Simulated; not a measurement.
# Be2Li2P2, PBEsol: a self-consistent calculation at fixed positions

Program: an electronic-structure code (development build), plane waves with its own PAW datasets. The cell matches entry 9008325 of the Crystallography Open Database, at 1.035 times its volume per atom.

## Input

Lengths are in Å, energies in eV and positions fractional. Keys for the starting density, mixing and convergence are left out.

```yaml
crystal:
  lattice:
    - [3.658903, 0.0, 0.0]
    - [0.0, 3.658903, 0.0]
    - [0.0, 0.0, 6.101881]
  atoms:
    - { symbol: Be, position: [0.0, 0.0, 0.0] }
    - { symbol: Be, position: [0.5, 0.5, 0.0] }
    - { symbol: Li, position: [0.5, 0.0, 0.659] }
    - { symbol: Li, position: [0.0, 0.5, 0.341] }
    - { symbol: P, position: [0.5, 0.0, 0.219] }
    - { symbol: P, position: [0.0, 0.5, 0.781] }
kpoints:
  mp_grid: { grid: [5, 5, 3], shift: [0.0, 0.0, 0.0] }
magnetization:
  spin_polarized: false
scf:
  occupations: { method: gaussian, width: 0.0254 }
  lower_state_search: "off"
hamiltonian:
  pseudopotentials: { kind: paw }
  xc: pbesol
basis:
  ecutwfc: 420
```

## Result

- Free energy: -2070.2453 eV per cell, -345.0409 eV per atom (its zero depends on the PAW datasets)
- Energy extrapolated to zero smearing: -2070.2453 eV per cell
- Valence electrons: 20
- k-points at the start of the run: 12
- Spin: not polarised

Electrons near each atom are the smooth valence density's integral over a sphere (radii in Å: Be 1.31, Li 1.40, P 1.39). The spheres may overlap, only waves up to 11 Å⁻¹ are summed, and the values aren't ionic charges.

| Atom | Electrons |
|---|---|
| Be 1 | 2.11 |
| Be 2 | 2.11 |
| Li 3 | 2.72 |
| Li 4 | 2.72 |
| P 5 | 4.69 |
| P 6 | 4.69 |

Long-wave Fourier components of the smooth valence density, as its integral over the cell times exp(-iG·r), in electrons:

| h k l | d, Å | Re | Im |
|---|---|---|---|
| 0 0 1 | 6.102 | 1.75 | 0.00 |
| 0 1 1 | 3.138 | 0.00 | -0.80 |
| 0 1 -1 | 3.138 | 0.00 | 0.80 |
| 1 0 1 | 3.138 | 0.00 | 0.80 |
| 1 0 -1 | 3.138 | 0.00 | -0.80 |
| 0 0 2 | 3.051 | -3.91 | 0.00 |
| 1 1 0 | 2.587 | -5.16 | 0.00 |
| 1 -1 0 | 2.587 | -5.16 | 0.00 |
| 1 1 1 | 2.382 | 1.87 | 0.00 |
| 1 1 -1 | 2.382 | 1.87 | 0.00 |
| 1 -1 1 | 2.382 | 1.87 | 0.00 |
| 1 -1 -1 | 2.382 | 1.87 | 0.00 |
| 0 1 2 | 2.343 | 0.00 | -3.62 |
| 0 1 -2 | 2.343 | 0.00 | 3.62 |

This state isn't known to be the ground state.
